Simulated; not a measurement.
# GdAs, PBE +U with spin-orbit coupling: a self-consistent calculation at fixed positions

Program: an electronic-structure code (development build), plane waves with its own PAW datasets. The cell is a known structure type with other elements put in, at an estimated volume. It was generated, and needn't be a real material.

## Input

Lengths are in Å, energies in eV and positions fractional. Keys for the starting density, mixing and convergence are left out.

```yaml
crystal:
  lattice:
    - [0.0, 2.98052315, 2.98052315]
    - [2.98052315, 0.0, 2.98052315]
    - [2.98052315, 2.98052315, 0.0]
  atoms:
    - { symbol: Gd, position: [0.0, 0.0, 0.0] }
    - { symbol: As, position: [0.5, 0.5, 0.5] }
kpoints:
  mp_grid: { grid: [5, 5, 5], shift: [0.0, 0.0, 0.0] }
magnetization:
  noncollinear: true
  spin_orbit: true
scf:
  occupations: { method: fermi_dirac }
hamiltonian:
  pseudopotentials: { kind: paw_fr }
  xc: pbe
  hubbard:
    projectors: all-electron-ortho-atomic
    sites: [{ species: Gd, l: f, u: 4.33, j: 0.47 }]
basis:
  ecutwfc: 420
```

## Result

- Free energy: -14195.5787 eV per cell, -7097.7893 eV per atom (its zero depends on the PAW datasets)
- Energy extrapolated to zero smearing: -14195.5197 eV per cell
- Valence electrons: 33
- k-points at the start of the run: 63 (the crystal's symmetry wasn't imposed)
- Spin: spinor wavefunctions, with every site's spin moment under 0.01 μB

Electrons near each atom are the smooth valence density's integral over a sphere (radii in Å: Gd 1.40, As 1.40). The spheres may overlap, only waves up to 11 Å⁻¹ are summed, and the values aren't ionic charges.

| Atom | Electrons |
|---|---|
| Gd 1 | 15.75 |
| As 2 | 14.18 |

Eigenvalues of the Hubbard occupation matrices (spin and orbital together):

- Gd 1 4f: 0.00 0.00 0.01 0.01 0.01 0.01 0.69 0.69 0.99 0.99 1.00 1.00 1.00 1.00

Long-wave Fourier components of the smooth valence density, as its integral over the cell times exp(-iG·r), in electrons:

| h k l | d, Å | Re | Im |
|---|---|---|---|
| 0 0 1 | 3.442 | 0.63 | 0.00 |
| 0 1 0 | 3.442 | 0.63 | 0.00 |
| 1 0 0 | 3.442 | 0.63 | 0.00 |
| 1 1 1 | 3.442 | 0.63 | 0.00 |
| 0 1 1 | 2.981 | 20.5 | 0.00 |
| 1 0 1 | 2.981 | 20.5 | 0.00 |
| 1 1 0 | 2.981 | 20.5 | 0.00 |
| 1 2 1 | 2.107 | 14.6 | 0.00 |
| 2 1 1 | 2.107 | 14.6 | 0.00 |
| 0 1 -1 | 2.107 | 14.6 | 0.00 |
| 1 0 -1 | 2.107 | 14.6 | 0.00 |
| 1 1 2 | 2.107 | 14.6 | 0.00 |
| 1 -1 0 | 2.107 | 14.6 | 0.00 |
| 0 1 2 | 1.797 | -0.80 | 0.00 |

A later search on this cell and these settings reached a state 2995 meV per atom lower, so the state above isn't the ground state.
